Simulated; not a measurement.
# Sn2As2SrPt2Al4, a composed functional: a self-consistent calculation at fixed positions

Program: an electronic-structure code (development build), plane waves with its own PAW datasets. The cell is a stack of two films. It was generated, and needn't be a real material.

## Input

Lengths are in Å, energies in eV and positions fractional. Keys for the starting density, mixing and convergence are left out.

```yaml
crystal:
  lattice:
    - [4.181796, 0.11959, 0.093709]
    - [2.194466, 3.689272, 0.061983]
    - [0.365202, 0.068078, 16.448145]
  atoms:
    - { symbol: Sn, position: [0.321168, 0.073888, 0.065343] }
    - { symbol: Sn, position: [0.640315, 0.40972, 0.482518] }
    - { symbol: As, position: [0.637756, 0.365175, 0.149414] }
    - { symbol: As, position: [0.266969, 0.126673, 0.398283] }
    - { symbol: Sr, position: [0.054305, 0.654173, 0.270267] }
    - { symbol: Pt, position: [0.792756, 0.824002, 0.679029] }
    - { symbol: Pt, position: [0.1796, 0.125144, 0.895568] }
    - { symbol: Al, position: [0.132971, 0.148775, 0.751293] }
    - { symbol: Al, position: [0.478283, 0.457728, 0.938395] }
    - { symbol: Al, position: [0.460907, 0.456869, 0.643687] }
    - { symbol: Al, position: [0.787033, 0.797948, 0.847093] }
kpoints:
  mp_grid: { grid: [5, 5, 2], shift: [0.0, 0.0, 0.5] }
magnetization:
  spin_polarized: false
scf:
  occupations: { method: fermi_dirac }
  lower_state_search: "off"
hamiltonian:
  pseudopotentials: { kind: paw }
  xc: { exchange: r2scan, correlation: pbe }
basis:
  ecutwfc: 500
```

## Result

- Free energy: -52595.7676 eV per cell, -4781.4334 eV per atom (its zero depends on the PAW datasets)
- Energy extrapolated to zero smearing: -52595.6817 eV per cell
- Valence electrons: 116
- k-points at the start of the run: 25
- Spin: not polarised

Electrons near each atom are the smooth valence density's integral over a sphere (radii in Å: Sn 1.40, As 1.40, Sr 1.40, Pt 1.40, Al 1.40). The spheres may overlap, only waves up to 11 Å⁻¹ are summed, and the values aren't ionic charges.

| Atom | Electrons |
|---|---|
| Sn 1 | 12.17 |
| Sn 2 | 12.13 |
| As 3 | 14.17 |
| As 4 | 14.17 |
| Sr 5 | 8.07 |
| Pt 6 | 17.22 |
| Pt 7 | 17.48 |
| Al 8 | 2.25 |
| Al 9 | 2.27 |
| Al 10 | 2.34 |
| Al 11 | 2.46 |

Long-wave Fourier components of the smooth valence density, as its integral over the cell times exp(-iG·r), in electrons:

| h k l | d, Å | Re | Im |
|---|---|---|---|
| 0 0 1 | 16.436 | 3.48 | -2.00 |
| 0 0 2 | 8.218 | 4.24 | 0.46 |
| 0 0 3 | 5.479 | -2.70 | -12.4 |
| 0 0 4 | 4.109 | -21.6 | 25.7 |
| 1 1 0 | 3.709 | -10.8 | -13.6 |
| 1 1 1 | 3.652 | -3.13 | -21.9 |
| 0 1 0 | 3.625 | 11.5 | -19.1 |
| 1 1 -1 | 3.586 | 0.81 | 1.09 |
| 0 1 1 | 3.545 | -4.10 | 2.85 |
| 0 1 -1 | 3.535 | 23.1 | -21.5 |
| 1 0 0 | 3.531 | -5.41 | -5.07 |
| 1 0 1 | 3.477 | -7.06 | -4.33 |
| 1 1 2 | 3.436 | 23.3 | -30.5 |
| 1 0 -1 | 3.429 | 8.59 | -23.3 |

This state isn't known to be the ground state.
